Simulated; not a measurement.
# Ba2F5, a composed functional: a self-consistent calculation at fixed positions

Program: an electronic-structure code (development build), plane waves with its own PAW datasets. The system is an isolated atom, molecule or cluster in a periodic box.

## Input

Lengths are in Å, energies in eV and positions fractional. Keys for the starting density, mixing and convergence are left out.

```yaml
crystal:
  lattice:
    - [16.296707, 0.0, 0.0]
    - [0.0, 16.296707, 0.0]
    - [0.0, 0.0, 16.296707]
  atoms:
    - { symbol: Ba, position: [0.5, 0.5, 0.5] }
    - { symbol: F, position: [0.627226731, 0.481123869, 0.405296342] }
    - { symbol: F, position: [0.372773269, 0.481123869, 0.405296342] }
    - { symbol: F, position: [0.5, 0.361518885, 0.415280857] }
    - { symbol: F, position: [0.372773269, 0.453727323, 0.592941266] }
    - { symbol: Ba, position: [0.754453462, 0.5, 0.5] }
    - { symbol: F, position: [0.627226731, 0.453727323, 0.592941266] }
kpoints:
  mp_grid: { grid: [1, 1, 1], shift: [0.0, 0.0, 0.0] }
magnetization:
  spin_polarized: false
scf:
  occupations: { method: gaussian, width: 0.1186 }
  lower_state_search: "off"
hamiltonian:
  pseudopotentials: { kind: paw }
  xc: { exchange: { rpbe: 0.52, slater: 0.48 }, correlation: lyp }
total_charge: 1
basis:
  ecutwfc: 420
```

## Result

- Free energy: -15662.9477 eV per cell, -2237.5640 eV per atom (its zero depends on the PAW datasets)
- Energy extrapolated to zero smearing: -15662.8370 eV per cell
- Valence electrons: 54
- k-points at the start of the run: 1
- Spin: not polarised

Electrons near each atom are the smooth valence density's integral over a sphere (radii in Å: Ba 1.40, F 0.96). The spheres may overlap, only waves up to 11 Å⁻¹ are summed, and the values aren't ionic charges.

| Atom | Electrons |
|---|---|
| Ba 1 | 7.29 |
| F 2 | 6.59 |
| F 3 | 6.40 |
| F 4 | 6.39 |
| F 5 | 6.41 |
| Ba 6 | 7.23 |
| F 7 | 6.58 |

Long-wave Fourier components of the smooth valence density, as its integral over the cell times exp(-iG·r), in electrons:

| h k l | d, Å | Re | Im |
|---|---|---|---|
| 0 0 1 | 16.297 | -47.1 | -3.74 |
| 0 1 0 | 16.297 | -49.8 | -11.4 |
| 1 0 0 | 16.297 | -35.8 | 8.62 |
| 0 1 1 | 11.524 | 42.2 | 12.2 |
| 0 1 -1 | 11.524 | 45.0 | 6.84 |
| 1 0 1 | 11.524 | 30.8 | -4.63 |
| 1 0 -1 | 11.524 | 30.9 | -12.0 |
| 1 1 0 | 11.524 | 32.3 | 1.13 |
| 1 -1 0 | 11.524 | 32.2 | -17.9 |
| 1 1 1 | 9.409 | -26.1 | -2.45 |
| 1 1 -1 | 9.409 | -29.7 | 2.62 |
| 1 -1 1 | 9.409 | -29.5 | 13.5 |
| 1 -1 -1 | 9.409 | -26.0 | 18.6 |
| 0 0 2 | 8.148 | 29.4 | 6.13 |

This state isn't known to be the ground state.
